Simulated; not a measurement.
# Sr2Ni3O4, r2SCAN: a self-consistent calculation at fixed positions

Program: an electronic-structure code (development build), plane waves with its own PAW datasets. The cell is a crystal's, with a point defect. It was generated, and needn't be a real material.

## Input

Lengths are in Å, energies in eV and positions fractional. Keys for the starting density, mixing and convergence are left out.

```yaml
crystal:
  lattice:
    - [3.776148, -0.017853, 0.049843]
    - [1.928861, -8.684237, 0.003674]
    - [-0.054492, -0.010168, -4.142549]
  atoms:
    - { symbol: Sr, position: [0.311885, 0.343973, 0.751052] }
    - { symbol: Sr, position: [0.668685, 0.656375, 0.25875] }
    - { symbol: Ni, position: [0.083083, 0.86651, 0.76335] }
    - { symbol: Ni, position: [0.95663, 0.126057, 0.246717] }
    - { symbol: O, position: [0.928068, 0.106722, 0.753047] }
    - { symbol: O, position: [0.070271, 0.888769, 0.237454] }
    - { symbol: O, position: [0.196489, 0.629696, 0.750379] }
    - { symbol: O, position: [0.823553, 0.35874, 0.245637] }
    - { symbol: Ni, position: [0.510645, 0.980411, 0.422709] }
kpoints:
  mp_grid: { grid: [5, 2, 4], shift: [0.0, 0.5, 0.5] }
magnetization:
  spin_polarized: false
scf:
  occupations: { method: fermi_dirac, width: 0.037 }
  lower_state_search: "off"
hamiltonian:
  pseudopotentials: { kind: paw }
  xc: r2scan
basis:
  ecutwfc: 500
```

## Result

- Free energy: -26922.6194 eV per cell, -2991.4022 eV per atom (its zero depends on the PAW datasets)
- Energy extrapolated to zero smearing: -26922.5971 eV per cell
- Valence electrons: 98
- k-points at the start of the run: 20
- Spin: not polarised

Electrons near each atom are the smooth valence density's integral over a sphere (radii in Å: Sr 1.40, Ni 1.38, O 0.95). The spheres may overlap, only waves up to 11 Å⁻¹ are summed, and the values aren't ionic charges.

| Atom | Electrons |
|---|---|
| Sr 1 | 7.99 |
| Sr 2 | 8.01 |
| Ni 3 | 17.68 |
| Ni 4 | 17.76 |
| O 5 | 5.57 |
| O 6 | 5.63 |
| O 7 | 5.60 |
| O 8 | 5.59 |
| Ni 9 | 17.50 |

Long-wave Fourier components of the smooth valence density, as its integral over the cell times exp(-iG·r), in electrons:

| h k l | d, Å | Re | Im |
|---|---|---|---|
| 0 1 0 | 8.675 | 32.3 | 2.51 |
| 0 2 0 | 4.338 | 8.90 | 3.64 |
| 0 0 1 | 4.141 | -11.6 | -7.09 |
| 0 1 1 | 3.745 | -24.0 | -8.71 |
| 0 1 -1 | 3.730 | 0.90 | 6.43 |
| 1 1 0 | 3.696 | 20.2 | -3.86 |
| 1 0 0 | 3.682 | 19.9 | -2.91 |
| 1 2 0 | 3.175 | 1.61 | -2.56 |
| 1 -1 0 | 3.147 | 0.56 | 2.66 |
| 0 2 1 | 3.003 | -27.9 | -7.97 |
| 0 2 -1 | 2.988 | 4.69 | 5.02 |
| 0 3 0 | 2.892 | 4.00 | 3.94 |
| 1 1 -1 | 2.792 | 37.4 | -5.93 |
| 1 0 -1 | 2.789 | -8.99 | -6.29 |

This state isn't known to be the ground state.
